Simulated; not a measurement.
# Pd5ZnSe, PBE with spin-orbit coupling: a self-consistent calculation at fixed positions

Program: an electronic-structure code (development build), plane waves with its own PAW datasets. The cell is strained, with displaced atoms. It was generated, and needn't be a real material.

## Input

Lengths are in Å, energies in eV and positions fractional. Keys for the starting density, mixing and convergence are left out.

```yaml
crystal:
  lattice:
    - [3.970752, -0.00511, -0.015997]
    - [-0.00511, 3.961134, 0.009929]
    - [-0.028097, 0.017438, 6.960386]
  atoms:
    - { symbol: Pd, position: [0.481412, 0.940411, 0.698569] }
    - { symbol: Pd, position: [0.016988, 0.518971, 0.719094] }
    - { symbol: Pd, position: [0.556503, 0.012396, 0.280505] }
    - { symbol: Pd, position: [0.064666, 0.404312, 0.272703] }
    - { symbol: Pd, position: [0.002796, 0.953378, 0.015493] }
    - { symbol: Zn, position: [0.50744, 0.541792, 0.99017] }
    - { symbol: Se, position: [0.954312, 0.97303, 0.454573] }
kpoints:
  mp_grid: { grid: [5, 5, 3], shift: [0.0, 0.5, 0.5] }
magnetization:
  noncollinear: true
  spin_orbit: true
scf:
  occupations: { method: cold, width: 0.0123 }
hamiltonian:
  pseudopotentials: { kind: paw_fr }
  xc: pbe
basis:
  ecutwfc: 420
```

## Result

- Free energy: -43661.5339 eV per cell, -6237.3620 eV per atom (its zero depends on the PAW datasets)
- Energy extrapolated to zero smearing: -43661.5339 eV per cell
- Valence electrons: 118
- k-points at the start of the run: 38
- Spin: spinor wavefunctions, with every site's spin moment under 0.01 μB

Electrons near each atom are the smooth valence density's integral over a sphere (radii in Å: Pd 1.40, Zn 1.40, Se 1.40). The spheres may overlap, only waves up to 11 Å⁻¹ are summed, and the values aren't ionic charges.

| Atom | Electrons |
|---|---|
| Pd 1 | 17.38 |
| Pd 2 | 17.34 |
| Pd 3 | 18.01 |
| Pd 4 | 17.75 |
| Pd 5 | 17.43 |
| Zn 6 | 11.34 |
| Se 7 | 16.23 |

Long-wave Fourier components of the smooth valence density, as its integral over the cell times exp(-iG·r), in electrons:

| h k l | d, Å | Re | Im |
|---|---|---|---|
| 0 0 1 | 6.960 | -0.47 | -5.68 |
| 1 0 0 | 3.971 | 16.0 | 0.03 |
| 0 1 0 | 3.961 | 17.8 | 6.42 |
| 0 0 2 | 3.480 | -15.0 | 0.80 |
| 1 0 -1 | 3.461 | -7.79 | 2.03 |
| 0 1 1 | 3.450 | -23.2 | -4.65 |
| 1 0 1 | 3.437 | -1.68 | -6.78 |
| 0 1 -1 | 3.435 | 3.61 | 11.8 |
| 1 -1 0 | 2.808 | -9.42 | 14.7 |
| 1 1 0 | 2.801 | -13.6 | 4.85 |
| 1 0 -2 | 2.628 | 11.9 | 1.57 |
| 0 1 2 | 2.621 | 15.0 | 10.5 |
| 1 -1 -1 | 2.612 | 6.74 | 2.47 |
| 0 1 -2 | 2.608 | 6.66 | 6.57 |

This state isn't known to be the ground state.
